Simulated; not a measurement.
# Ir4Sm2, PBE: a self-consistent calculation at fixed positions

Program: an electronic-structure code (development build), plane waves with its own PAW datasets. The cell is a known structure type with other elements put in, then strained and with its atoms displaced. It was generated, and needn't be a real material.

## Input

Lengths are in Å, energies in eV and positions fractional. Keys for the starting density, mixing and convergence are left out.

```yaml
crystal:
  lattice:
    - [-0.048419, 3.676246, 3.677703]
    - [3.745877, -0.050513, 3.679797]
    - [3.714628, 3.647091, -0.019264]
  atoms:
    - { symbol: Ir, position: [0.614331, 0.636782, 0.616425], spin: 1, spin_axis: [0.71356, 0.70059, -0.0037] }
    - { symbol: Ir, position: [0.124985, 0.607504, 0.637577], spin: -1, spin_axis: [0.71356, 0.70059, -0.0037] }
    - { symbol: Ir, position: [0.608292, 0.652222, 0.093166], spin: 1, spin_axis: [0.71356, 0.70059, -0.0037] }
    - { symbol: Ir, position: [0.627195, 0.10143, 0.64163], spin: -1, spin_axis: [0.71356, 0.70059, -0.0037] }
    - { symbol: Sm, position: [0.023256, 0.963137, 0.997496], spin: 5, spin_axis: [0.71356, 0.70059, -0.0037] }
    - { symbol: Sm, position: [0.229349, 0.264645, 0.251583], spin: -5, spin_axis: [0.71356, 0.70059, -0.0037] }
kpoints:
  mp_grid: { grid: [4, 4, 4], shift: [0.0, 0.0, 0.0] }
magnetization:
  noncollinear: true
  spin_orbit: false
scf:
  occupations: { method: gaussian, width: 0.039 }
hamiltonian:
  pseudopotentials: { kind: paw }
  xc: pbe
basis:
  ecutwfc: 420
```

## Result

- Free energy: -64232.4247 eV per cell, -10705.4041 eV per atom (its zero depends on the PAW datasets)
- Energy extrapolated to zero smearing: -64232.4175 eV per cell
- Valence electrons: 100
- k-points at the start of the run: 36
- Spin: spinor wavefunctions
- Total spin moment of the cell: about (7.5, 7.3, 0.0) μB

Electrons near each atom are the smooth valence density's integral over a sphere (radii in Å: Ir 1.40, Sm 1.40). The spheres may overlap, only waves up to 11 Å⁻¹ are summed, and the values aren't ionic charges. The spin moments are the program's own, under a smooth weight round each atom that overlaps its neighbours', so an atom can show some of a neighbour's spin and they needn't add up to the total.

| Atom | Electrons | Spin moment (x, y, z), μB |
|---|---|---|
| Ir 1 | 16.35 | -0.12, -0.12, 0.00 |
| Ir 2 | 16.30 | -0.10, -0.10, 0.00 |
| Ir 3 | 16.42 | -0.12, -0.12, 0.00 |
| Ir 4 | 16.37 | -0.12, -0.12, 0.00 |
| Sm 5 | 14.03 | 3.65, 3.58, -0.02 |
| Sm 6 | 13.97 | 3.65, 3.59, -0.02 |

Long-wave Fourier components of the smooth valence density, as its integral over the cell times exp(-iG·r), in electrons:

| h k l | d, Å | Re | Im |
|---|---|---|---|
| 0 1 0 | 4.315 | -5.47 | 12.0 |
| 1 0 0 | 4.312 | -6.80 | 3.68 |
| 0 0 1 | 4.268 | -3.99 | 10.0 |
| 1 1 1 | 4.238 | -5.68 | -6.85 |
| 0 1 1 | 3.754 | -1.01 | 3.65 |
| 1 1 0 | 3.688 | -3.78 | 0.36 |
| 1 0 1 | 3.686 | -2.60 | -3.02 |
| 1 -1 0 | 2.659 | 14.2 | 4.86 |
| 1 0 -1 | 2.637 | 14.8 | 0.89 |
| 1 2 1 | 2.625 | 14.5 | 1.55 |
| 0 1 -1 | 2.615 | 15.3 | 2.49 |
| 1 1 2 | 2.602 | 15.2 | -3.73 |
| 2 1 1 | 2.600 | 14.4 | 1.75 |
| 1 -1 -1 | 2.271 | 14.8 | 13.2 |

This state isn't known to be the ground state. An open f shell has many self-consistent states, and a run often ends in a higher one.
